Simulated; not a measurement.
# Ba2CoO6Fe, BLYP +U: a self-consistent calculation at fixed positions

Program: an electronic-structure code (development build), plane waves with its own PAW datasets. The cell is a known structure type with other elements put in, then strained and with its atoms displaced. It was generated, and needn't be a real material.

## Input

Lengths are in Å, energies in eV and positions fractional. Keys for the starting density, mixing and convergence are left out.

```yaml
crystal:
  lattice:
    - [0.112325, 3.876055, 3.895352]
    - [4.131496, -0.062547, 4.070224]
    - [4.098882, 4.018313, -0.029934]
  atoms:
    - { symbol: Ba, position: [0.244832, 0.253975, 0.250709] }
    - { symbol: Ba, position: [0.747552, 0.75325, 0.766861] }
    - { symbol: Co, position: [0.997124, 0.000373, 0.003316] }
    - { symbol: O, position: [0.736008, 0.253962, 0.257315] }
    - { symbol: O, position: [0.257581, 0.743364, 0.263984] }
    - { symbol: O, position: [0.271193, 0.734565, 0.731587] }
    - { symbol: O, position: [0.745674, 0.2491, 0.735842] }
    - { symbol: O, position: [0.276336, 0.23775, 0.739317] }
    - { symbol: O, position: [0.749248, 0.742537, 0.269178] }
    - { symbol: Fe, position: [0.492774, 0.51613, 0.498075] }
kpoints:
  mp_grid: { grid: [4, 4, 4], shift: [0.0, 0.0, 0.0] }
magnetization:
  spin_polarized: true
scf:
  occupations: { method: gaussian, width: 0.2433 }
hamiltonian:
  pseudopotentials: { kind: paw }
  xc: blyp
  hubbard:
    projectors: all-electron-ortho-atomic
    sites:
      - { species: Co, l: d, u_eff: 3.41 }
      - { species: Fe, l: d, u_eff: 4.31 }
    double_counting: amf
basis:
  ecutwfc: 420
```

## Result

- Free energy: -24980.3202 eV per cell, -2498.0320 eV per atom (its zero depends on the PAW datasets)
- Energy extrapolated to zero smearing: -24980.2296 eV per cell
- Valence electrons: 89
- k-points at the start of the run: 36
- Spin: collinear
- Total spin moment of the cell: about -0.7 μB

Electrons near each atom are the smooth valence density's integral over a sphere (radii in Å: Ba 1.40, Co 1.39, O 0.95, Fe 1.40). The spheres may overlap, only waves up to 11 Å⁻¹ are summed, and the values aren't ionic charges. The spin moments are the program's own, from other spheres that don't overlap.

| Atom | Electrons | Spin moment, μB |
|---|---|---|
| Ba 1 | 7.43 | 0.00 |
| Ba 2 | 7.44 | 0.00 |
| Co 3 | 16.49 | 0.07 |
| O 4 | 5.60 | -0.12 |
| O 5 | 5.65 | -0.08 |
| O 6 | 5.66 | -0.01 |
| O 7 | 5.61 | -0.14 |
| O 8 | 5.60 | -0.21 |
| O 9 | 5.64 | -0.16 |
| Fe 10 | 16.56 | 0.03 |

Long-wave Fourier components of the smooth valence density, as its integral over the cell times exp(-iG·r), in electrons:

| h k l | d, Å | Re | Im |
|---|---|---|---|
| 0 1 0 | 4.735 | 0.45 | 1.31 |
| 0 0 1 | 4.685 | -1.13 | -0.52 |
| 1 1 1 | 4.635 | -0.82 | 0.51 |
| 1 0 0 | 4.466 | -1.25 | -0.22 |
| 0 1 1 | 4.056 | 26.3 | -0.77 |
| 1 1 0 | 3.992 | 26.3 | -0.04 |
| 1 0 1 | 3.974 | 26.4 | 0.15 |
| 1 2 1 | 2.899 | 20.6 | -2.77 |
| 0 1 -1 | 2.892 | 20.7 | -1.80 |
| 1 1 2 | 2.869 | 20.6 | -2.83 |
| 1 -1 0 | 2.809 | 20.0 | 1.71 |
| 1 0 -1 | 2.794 | 20.2 | 2.16 |
| 2 1 1 | 2.746 | 19.8 | 1.26 |
| 1 2 2 | 2.465 | 2.68 | 1.03 |

A later search on this cell and these settings reached a state 2.4 meV per atom lower, so the state above isn't the ground state.
